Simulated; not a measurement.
# Sr2O6Ti2, PBE: a self-consistent calculation at fixed positions

Program: an electronic-structure code (development build), plane waves with its own PAW datasets. The cell is strained, with displaced atoms. It was generated, and needn't be a real material.

## Input

Lengths are in Å, energies in eV and positions fractional. Keys for the starting density, mixing and convergence are left out.

```yaml
crystal:
  lattice:
    - [-0.156727, 5.295079, 0.104337]
    - [5.569167, -0.156727, 0.004614]
    - [2.702956, 2.495377, -3.835948]
  atoms:
    - { symbol: Sr, position: [0.749955, 0.247834, 0.499167] }
    - { symbol: Sr, position: [0.249632, 0.756791, 0.49847] }
    - { symbol: O, position: [0.254508, 0.250834, 0.488237] }
    - { symbol: O, position: [0.755998, 0.743227, 0.493763] }
    - { symbol: Ti, position: [0.001388, 0.998421, 0.001742] }
    - { symbol: Ti, position: [0.512067, 0.502997, 0.985299] }
    - { symbol: O, position: [0.748417, 0.237862, 0.008093] }
    - { symbol: O, position: [0.244675, 0.244317, 0.011829] }
    - { symbol: O, position: [0.247758, 0.747799, 0.006288] }
    - { symbol: O, position: [0.743492, 0.749642, 0.998825] }
kpoints:
  mp_grid: { grid: [4, 4, 5], shift: [0.5, 0.0, 0.0] }
magnetization:
  spin_polarized: false
scf:
  occupations: { method: fermi_dirac }
  lower_state_search: "off"
hamiltonian:
  pseudopotentials: { kind: paw }
  xc: pbe
basis:
  ecutwfc: 420
```

## Result

- Free energy: -15508.2372 eV per cell, -1550.8237 eV per atom (its zero depends on the PAW datasets)
- Energy extrapolated to zero smearing: -15508.2372 eV per cell
- Valence electrons: 80
- k-points at the start of the run: 40
- Spin: not polarised

Electrons near each atom are the smooth valence density's integral over a sphere (radii in Å: Sr 1.40, O 0.95, Ti 1.40). The spheres may overlap, only waves up to 11 Å⁻¹ are summed, and the values aren't ionic charges.

| Atom | Electrons |
|---|---|
| Sr 1 | 8.10 |
| Sr 2 | 8.10 |
| O 3 | 5.74 |
| O 4 | 5.78 |
| Ti 5 | 12.34 |
| Ti 6 | 12.40 |
| O 7 | 5.75 |
| O 8 | 5.81 |
| O 9 | 5.74 |
| O 10 | 5.81 |

Long-wave Fourier components of the smooth valence density, as its integral over the cell times exp(-iG·r), in electrons:

| h k l | d, Å | Re | Im |
|---|---|---|---|
| 0 1 0 | 4.531 | 0.65 | 0.25 |
| 0 1 1 | 4.517 | -0.24 | -0.63 |
| 1 0 0 | 4.452 | 0.07 | 0.57 |
| 1 0 1 | 4.295 | -0.67 | -0.32 |
| 1 -1 0 | 3.947 | 15.3 | -0.86 |
| 0 0 1 | 3.888 | 15.2 | -0.79 |
| 1 1 1 | 3.726 | 15.1 | 0.28 |
| 1 -1 -1 | 2.807 | 13.4 | 0.28 |
| 0 2 1 | 2.781 | 13.3 | 0.62 |
| 1 -1 1 | 2.734 | 13.1 | 0.73 |
| 1 1 0 | 2.731 | 13.0 | -0.61 |
| 1 1 2 | 2.651 | 12.6 | -0.55 |
| 2 0 1 | 2.643 | 12.5 | -0.75 |
| 1 -2 -1 | 2.410 | 0.19 | 0.67 |

This state isn't known to be the ground state.
